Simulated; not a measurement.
# Pt2ThSi2, revPBE: a self-consistent calculation at fixed positions

Program: an electronic-structure code (development build), plane waves with its own PAW datasets. The cell is a known structure type with other elements put in, then strained and with its atoms displaced. It was generated, and needn't be a real material.

## Input

Lengths are in Å, energies in eV and positions fractional. Keys for the starting density, mixing and convergence are left out.

```yaml
crystal:
  lattice:
    - [0.032254, 4.162519, -0.006909]
    - [4.228446, 0.032254, 0.047599]
    - [2.073203, 2.105682, -5.105425]
  atoms:
    - { symbol: Pt, position: [0.704868, 0.284656, 0.523688] }
    - { symbol: Pt, position: [0.255605, 0.733737, 0.473554] }
    - { symbol: Th, position: [0.034256, 0.019988, 0.952335] }
    - { symbol: Si, position: [0.368701, 0.36564, 0.257661] }
    - { symbol: Si, position: [0.667715, 0.655891, 0.738163] }
kpoints:
  mp_grid: { grid: [5, 5, 4], shift: [0.0, 0.0, 0.0] }
magnetization:
  spin_polarized: false
scf:
  occupations: { method: fermi_dirac }
  lower_state_search: "off"
hamiltonian:
  pseudopotentials: { kind: paw }
  xc: revpbe
basis:
  ecutwfc: 420
```

## Result

- Free energy: -39592.4039 eV per cell, -7918.4808 eV per atom (its zero depends on the PAW datasets)
- Energy extrapolated to zero smearing: -39592.3633 eV per cell
- Valence electrons: 56
- k-points at the start of the run: 51
- Spin: not polarised

Electrons near each atom are the smooth valence density's integral over a sphere (radii in Å: Pt 1.40, Th 1.40, Si 1.40). The spheres may overlap, only waves up to 11 Å⁻¹ are summed, and the values aren't ionic charges.

| Atom | Electrons |
|---|---|
| Pt 1 | 17.39 |
| Pt 2 | 17.38 |
| Th 3 | 8.55 |
| Si 4 | 3.83 |
| Si 5 | 3.93 |

Long-wave Fourier components of the smooth valence density, as its integral over the cell times exp(-iG·r), in electrons:

| h k l | d, Å | Re | Im |
|---|---|---|---|
| 0 0 1 | 5.125 | -22.4 | 2.09 |
| 0 1 0 | 3.939 | -0.67 | -0.33 |
| 0 1 1 | 3.877 | 11.2 | 0.78 |
| 1 0 1 | 3.861 | 2.95 | 0.80 |
| 1 0 0 | 3.852 | -0.68 | -1.52 |
| 1 1 1 | 2.989 | -15.6 | -2.17 |
| 1 -1 0 | 2.943 | -14.4 | -4.14 |
| 0 1 -1 | 2.687 | 3.87 | -1.30 |
| 1 0 2 | 2.645 | 6.48 | 1.41 |
| 1 0 -1 | 2.636 | 9.44 | -0.82 |
| 0 1 2 | 2.628 | -5.33 | 1.60 |
| 1 1 0 | 2.597 | 20.7 | 0.46 |
| 1 -1 1 | 2.572 | 20.4 | 4.03 |
| 1 1 2 | 2.567 | 20.1 | 2.13 |

This state isn't known to be the ground state.
